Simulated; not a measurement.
# KTe2LaAl4Pt2Li2, PBE: a self-consistent calculation at fixed positions

Program: an electronic-structure code (development build), plane waves with its own PAW datasets. The cell is a stack of two films. It was generated, and needn't be a real material.

## Input

Lengths are in Å, energies in eV and positions fractional. Keys for the starting density, mixing and convergence are left out.

```yaml
crystal:
  lattice:
    - [4.496978, 0.028973, 0.026656]
    - [2.223395, -3.914115, 0.050107]
    - [0.093931, -0.149655, 15.689748]
  atoms:
    - { symbol: K, position: [0.940603, 0.572487, 0.494304] }
    - { symbol: Te, position: [0.939212, 0.588286, 0.077581] }
    - { symbol: Te, position: [0.258689, 0.920194, 0.329871] }
    - { symbol: La, position: [0.588139, 0.238622, 0.205065] }
    - { symbol: Al, position: [0.593908, 0.134196, 0.73425] }
    - { symbol: Al, position: [0.94377, 0.49492, 0.950303] }
    - { symbol: Al, position: [0.987217, 0.415569, 0.652979] }
    - { symbol: Al, position: [0.279135, 0.773835, 0.849924] }
    - { symbol: Pt, position: [0.580205, 0.141373, 0.610148] }
    - { symbol: Pt, position: [0.93099, 0.436326, 0.791522] }
    - { symbol: Li, position: [0.299487, 0.753559, 0.703373] }
    - { symbol: Li, position: [0.603411, 0.179949, 0.909761] }
kpoints:
  mp_grid: { grid: [5, 5, 2], shift: [0.5, 0.5, 0.5] }
magnetization:
  spin_polarized: false
scf:
  occupations: { method: cold, width: 0.1629 }
  lower_state_search: "off"
hamiltonian:
  pseudopotentials: { kind: paw }
  xc: pbe
basis:
  ecutwfc: 420
```

## Result

- Free energy: -49355.1721 eV per cell, -4112.9310 eV per atom (its zero depends on the PAW datasets)
- Energy extrapolated to zero smearing: -49355.1670 eV per cell
- Valence electrons: 106
- k-points at the start of the run: 25
- Spin: not polarised

Electrons near each atom are the smooth valence density's integral over a sphere (radii in Å: K 1.40, Te 1.40, La 1.40, Al 1.40, Pt 1.40, Li 1.40). The spheres may overlap, only waves up to 11 Å⁻¹ are summed, and the values aren't ionic charges.

| Atom | Electrons |
|---|---|
| K 1 | 7.96 |
| Te 2 | 14.49 |
| Te 3 | 14.17 |
| La 4 | 8.15 |
| Al 5 | 3.35 |
| Al 6 | 2.74 |
| Al 7 | 2.75 |
| Al 8 | 2.06 |
| Pt 9 | 17.34 |
| Pt 10 | 17.27 |
| Li 11 | 3.15 |
| Li 12 | 2.87 |

Long-wave Fourier components of the smooth valence density, as its integral over the cell times exp(-iG·r), in electrons:

| h k l | d, Å | Re | Im |
|---|---|---|---|
| 0 0 1 | 15.687 | -4.50 | 9.56 |
| 0 0 2 | 7.843 | -13.9 | -10.2 |
| 0 0 3 | 5.229 | 1.97 | -3.84 |
| 0 1 0 | 3.928 | -8.92 | -7.01 |
| 1 0 0 | 3.925 | 9.96 | 9.13 |
| 0 0 4 | 3.922 | -7.35 | -26.1 |
| 1 1 0 | 3.881 | -19.4 | 1.35 |
| 0 1 1 | 3.827 | -3.79 | -6.82 |
| 1 0 1 | 3.808 | 0.51 | 8.31 |
| 1 0 -1 | 3.806 | 26.6 | 2.88 |
| 0 1 -1 | 3.793 | -29.9 | 14.2 |
| 1 1 1 | 3.785 | -8.61 | -12.7 |
| 1 1 -1 | 3.750 | -3.06 | 6.06 |
| 0 1 2 | 3.539 | -13.3 | 10.2 |

This state isn't known to be the ground state.
